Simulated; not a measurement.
# O2, r2SCAN: a self-consistent calculation at fixed positions

Program: an electronic-structure code (development build), plane waves with its own PAW datasets. The system is an isolated atom, molecule or cluster in a periodic box.

## Input

Lengths are in Å, energies in eV and positions fractional. Keys for the starting density, mixing and convergence are left out.

```yaml
crystal:
  lattice:
    - [11.265367, 0.0, 0.0]
    - [0.0, 12.768945, 0.0]
    - [0.0, 0.0, 10.794262]
  atoms:
    - { symbol: O, position: [0.268207, 0.399975, 0.013642] }
    - { symbol: O, position: [0.218432, 0.493423, 0.112798] }
kpoints:
  mp_grid: { grid: [1, 1, 1], shift: [0.0, 0.0, 0.0] }
magnetization:
  spin_polarized: false
scf:
  occupations: { method: fermi_dirac }
  lower_state_search: "off"
hamiltonian:
  pseudopotentials: { kind: paw }
  xc: r2scan
basis:
  ecutwfc: 500
```

## Result

- Free energy: -1127.0505 eV per cell, -563.5252 eV per atom (its zero depends on the PAW datasets)
- Energy extrapolated to zero smearing: -1126.9118 eV per cell
- Valence electrons: 12
- k-points at the start of the run: 1
- Spin: not polarised

Electrons near each atom are the smooth valence density's integral over a sphere (radii in Å: O 0.95). The spheres may overlap, only waves up to 11 Å⁻¹ are summed, and the values aren't ionic charges.

| Atom | Electrons |
|---|---|
| O 1 | 5.11 |
| O 2 | 5.11 |

Long-wave Fourier components of the smooth valence density, as its integral over the cell times exp(-iG·r), in electrons:

| h k l | d, Å | Re | Im |
|---|---|---|---|
| 0 1 0 | 12.769 | -10.6 | -3.70 |
| 1 0 0 | 11.265 | 0.48 | -11.5 |
| 0 0 1 | 10.794 | 10.2 | -4.29 |
| 1 1 0 | 8.448 | -4.16 | 10.5 |
| 1 -1 0 | 8.448 | 2.98 | 9.86 |
| 0 1 1 | 8.243 | -9.39 | 0.59 |
| 0 1 -1 | 8.243 | -8.47 | -7.61 |
| 1 0 1 | 7.794 | -3.89 | -10.5 |
| 1 0 -1 | 7.794 | 4.31 | -9.17 |
| 1 1 1 | 6.653 | 0.20 | 10.0 |
| 1 1 -1 | 6.653 | -7.63 | 7.80 |
| 1 -1 1 | 6.653 | 6.99 | 8.46 |
| 1 -1 -1 | 6.653 | -0.84 | 8.04 |
| 0 2 0 | 6.385 | 7.21 | 5.71 |

This state isn't known to be the ground state.
